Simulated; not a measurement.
# Ca16O16, r2SCAN +U: a self-consistent calculation at fixed positions

Program: an electronic-structure code (development build), plane waves with its own PAW datasets. The cell is a crystal's, with a point defect. It was generated, and needn't be a real material.

## Input

Lengths are in Å, energies in eV and positions fractional. Keys for the starting density, mixing and convergence are left out.

```yaml
crystal:
  lattice:
    - [-4.87757143, 4.87757143, 4.87757143]
    - [4.87757143, -4.87757143, 4.87757143]
    - [4.87757143, 4.87757143, -4.87757143]
  atoms:
    - { symbol: Ca, position: [0.987990851, 0.987990851, 0.0] }
    - { symbol: Ca, position: [0.987990851, 0.25, 0.737990851] }
    - { symbol: Ca, position: [0.0, 0.5, 0.5] }
    - { symbol: Ca, position: [0.0, 0.75, 0.25] }
    - { symbol: Ca, position: [0.25, 0.987990851, 0.737990851] }
    - { symbol: Ca, position: [0.25, 0.25, 0.5] }
    - { symbol: Ca, position: [0.25, 0.512009149, 0.262009149] }
    - { symbol: Ca, position: [0.25, 0.75, 0.0] }
    - { symbol: Ca, position: [0.5, 0.0, 0.5] }
    - { symbol: Ca, position: [0.512009149, 0.25, 0.262009149] }
    - { symbol: Ca, position: [0.512009149, 0.512009149, 0.0] }
    - { symbol: Ca, position: [0.5, 0.75, 0.75] }
    - { symbol: Ca, position: [0.75, 0.0, 0.25] }
    - { symbol: Ca, position: [0.75, 0.25, 0.0] }
    - { symbol: Ca, position: [0.75, 0.5, 0.75] }
    - { symbol: Ca, position: [0.75, 0.75, 0.5] }
    - { symbol: O, position: [0.5, 0.5, 0.5] }
    - { symbol: O, position: [0.5, 0.75, 0.25] }
    - { symbol: O, position: [0.5, 0.0, 0.0] }
    - { symbol: O, position: [0.5, 0.25, 0.75] }
    - { symbol: O, position: [0.75, 0.5, 0.25] }
    - { symbol: O, position: [0.75, 0.75, 0.0] }
    - { symbol: O, position: [0.75, 0.0, 0.75] }
    - { symbol: O, position: [0.75, 0.25, 0.5] }
    - { symbol: O, position: [0.0, 0.5, 0.0] }
    - { symbol: O, position: [0.0, 0.75, 0.75] }
    - { symbol: O, position: [0.0, 0.0, 0.5] }
    - { symbol: O, position: [0.0, 0.25, 0.25] }
    - { symbol: O, position: [0.25, 0.5, 0.75] }
    - { symbol: O, position: [0.25, 0.75, 0.5] }
    - { symbol: O, position: [0.25, 0.0, 0.25] }
    - { symbol: O, position: [0.25, 0.25, 0.0], spin: 1.0 }
kpoints:
  mp_grid: { grid: [3, 3, 3], shift: [0.0, 0.0, 0.0] }
magnetization:
  spin_polarized: true
scf:
  occupations: { method: fermi_dirac }
hamiltonian:
  pseudopotentials: { kind: paw }
  xc: r2scan
  hubbard:
    projectors: all-electron-ortho-atomic
    sites: [{ species: O, l: p, u_eff: 5.27 }]
basis:
  ecutwfc: 500
total_charge: 1
```

## Result

- Free energy: -38293.0828 eV per cell, -1196.6588 eV per atom (its zero depends on the PAW datasets)
- Energy extrapolated to zero smearing: -38293.0828 eV per cell
- Valence electrons: 255
- k-points at the start of the run: 14 (the crystal's symmetry wasn't imposed)
- Spin: collinear

Electrons near each atom are the smooth valence density's integral over a sphere (radii in Å: Ca 1.40, O 0.95). The spheres may overlap, only waves up to 11 Å⁻¹ are summed, and the values aren't ionic charges. The spin moments are the program's own, from other spheres that don't overlap.

| Atom | Electrons | Spin moment, μB |
|---|---|---|
| Ca 1 | 8.51 | 0.01 |
| Ca 2 | 8.52 | 0.00 |
| Ca 3 | 8.51 | 0.00 |
| Ca 4 | 8.52 | 0.00 |
| Ca 5 | 8.52 | 0.00 |
| Ca 6 | 8.51 | 0.00 |
| Ca 7 | 8.52 | 0.00 |
| Ca 8 | 8.51 | 0.00 |
| Ca 9 | 8.51 | 0.00 |
| Ca 10 | 8.52 | 0.00 |
| Ca 11 | 8.51 | 0.01 |
| Ca 12 | 8.52 | 0.00 |
| Ca 13 | 8.52 | 0.00 |
| Ca 14 | 8.51 | 0.00 |
| Ca 15 | 8.52 | 0.00 |
| Ca 16 | 8.51 | 0.00 |
| O 17 | 5.74 | 0.00 |
| O 18 | 5.74 | 0.00 |
| O 19 | 5.74 | 0.00 |
| O 20 | 5.74 | 0.00 |
| O 21 | 5.74 | 0.00 |
| O 22 | 5.77 | 0.01 |
| O 23 | 5.74 | 0.00 |
| O 24 | 5.77 | 0.00 |
| O 25 | 5.74 | 0.00 |
| O 26 | 5.74 | 0.00 |
| O 27 | 5.74 | 0.00 |
| O 28 | 5.74 | 0.00 |
| O 29 | 5.74 | 0.00 |
| O 30 | 5.77 | 0.00 |
| O 31 | 5.74 | 0.00 |
| O 32 | 5.47 | 0.89 |

Long-wave Fourier components of the smooth valence density, as its integral over the cell times exp(-iG·r), in electrons:

| h k l | d, Å | Re | Im |
|---|---|---|---|
| 0 0 1 | 6.898 | -2.88 | 0.00 |
| 0 1 0 | 6.898 | 0.00 | 2.84 |
| 0 1 -1 | 6.898 | 0.00 | 2.84 |
| 1 0 0 | 6.898 | 0.00 | 2.84 |
| 1 0 -1 | 6.898 | 0.00 | 2.84 |
| 1 -1 0 | 6.898 | -2.88 | 0.00 |
| 1 1 -1 | 4.878 | 0.18 | 0.00 |
| 1 -1 1 | 4.878 | -0.34 | 0.00 |
| 1 -1 -1 | 4.878 | -0.34 | 0.00 |
| 0 1 1 | 3.982 | 0.00 | 2.26 |
| 0 1 -2 | 3.982 | 0.00 | 2.26 |
| 0 2 -1 | 3.982 | 2.18 | 0.00 |
| 1 0 1 | 3.982 | 0.00 | 2.26 |
| 1 0 -2 | 3.982 | 0.00 | 2.26 |

This state isn't known to be the ground state.
